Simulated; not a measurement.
# Tm2Sr2O4H4, a composed functional: a self-consistent calculation at fixed positions

Program: an electronic-structure code (development build), plane waves with its own PAW datasets. The cell is a known structure type with other elements put in, at an estimated volume. It was generated, and needn't be a real material.

## Input

Lengths are in Å, energies in eV and positions fractional. Keys for the starting density, mixing and convergence are left out.

```yaml
crystal:
  lattice:
    - [6.368073, 0.0, 0.0]
    - [0.0, 3.617935, 0.0]
    - [-1.736574, 0.0, 6.519193]
  atoms:
    - { symbol: Tm, position: [0.27931, 0.25, 0.10637] }
    - { symbol: Tm, position: [0.72069, 0.75, 0.89363] }
    - { symbol: Sr, position: [0.2271, 0.75, 0.4222] }
    - { symbol: Sr, position: [0.7729, 0.25, 0.5778] }
    - { symbol: O, position: [0.1052, 0.75, 0.906] }
    - { symbol: O, position: [0.8948, 0.25, 0.094] }
    - { symbol: H, position: [0.131, 0.75, 0.7645] }
    - { symbol: H, position: [0.869, 0.25, 0.2355] }
    - { symbol: O, position: [0.5412, 0.75, 0.1582] }
    - { symbol: O, position: [0.4588, 0.25, 0.8418] }
    - { symbol: H, position: [0.6442, 0.75, 0.2996] }
    - { symbol: H, position: [0.3558, 0.25, 0.7004] }
kpoints:
  mp_grid: { grid: [3, 5, 3], shift: [0.0, 0.5, 0.5] }
magnetization:
  spin_polarized: false
scf:
  occupations: { method: fermi_dirac }
  lower_state_search: "off"
hamiltonian:
  pseudopotentials: { kind: paw }
  xc: { exchange: pbe, correlation: lda }
total_charge: 2
basis:
  ecutwfc: 420
```

## Result

- Free energy: -35550.4837 eV per cell, -2962.5403 eV per atom (its zero depends on the PAW datasets)
- Energy extrapolated to zero smearing: -35550.0940 eV per cell
- Valence electrons: 92
- k-points at the start of the run: 15
- Spin: not polarised

Electrons near each atom are the smooth valence density's integral over a sphere (radii in Å: Tm 1.40, Sr 1.40, O 0.95, H 0.66). The spheres may overlap, only waves up to 11 Å⁻¹ are summed, and the values aren't ionic charges.

| Atom | Electrons |
|---|---|
| Tm 1 | 20.93 |
| Tm 2 | 20.93 |
| Sr 3 | 8.09 |
| Sr 4 | 8.09 |
| O 5 | 5.81 |
| O 6 | 5.81 |
| H 7 | 0.98 |
| H 8 | 0.98 |
| O 9 | 5.79 |
| O 10 | 5.79 |
| H 11 | 0.99 |
| H 12 | 0.99 |

Long-wave Fourier components of the smooth valence density, as its integral over the cell times exp(-iG·r), in electrons:

| h k l | d, Å | Re | Im |
|---|---|---|---|
| 0 0 1 | 6.519 | 33.7 | 0.00 |
| 1 0 0 | 6.154 | -7.22 | 0.00 |
| 1 0 -1 | 5.191 | 16.7 | 0.00 |
| 1 0 1 | 3.991 | -25.1 | 0.00 |
| 0 0 2 | 3.260 | 11.0 | 0.00 |
| 1 0 -2 | 3.247 | 21.7 | 0.00 |
| 0 1 1 | 3.163 | -13.1 | 0.00 |
| 0 1 -1 | 3.163 | 13.1 | 0.00 |
| 1 1 0 | 3.119 | -19.2 | 0.00 |
| 1 -1 0 | 3.119 | 19.2 | 0.00 |
| 2 0 -1 | 3.108 | -16.2 | 0.00 |
| 2 0 0 | 3.077 | -29.2 | 0.00 |
| 1 1 -1 | 2.968 | -19.8 | 0.00 |
| 1 -1 -1 | 2.968 | 19.8 | 0.00 |

This state isn't known to be the ground state.
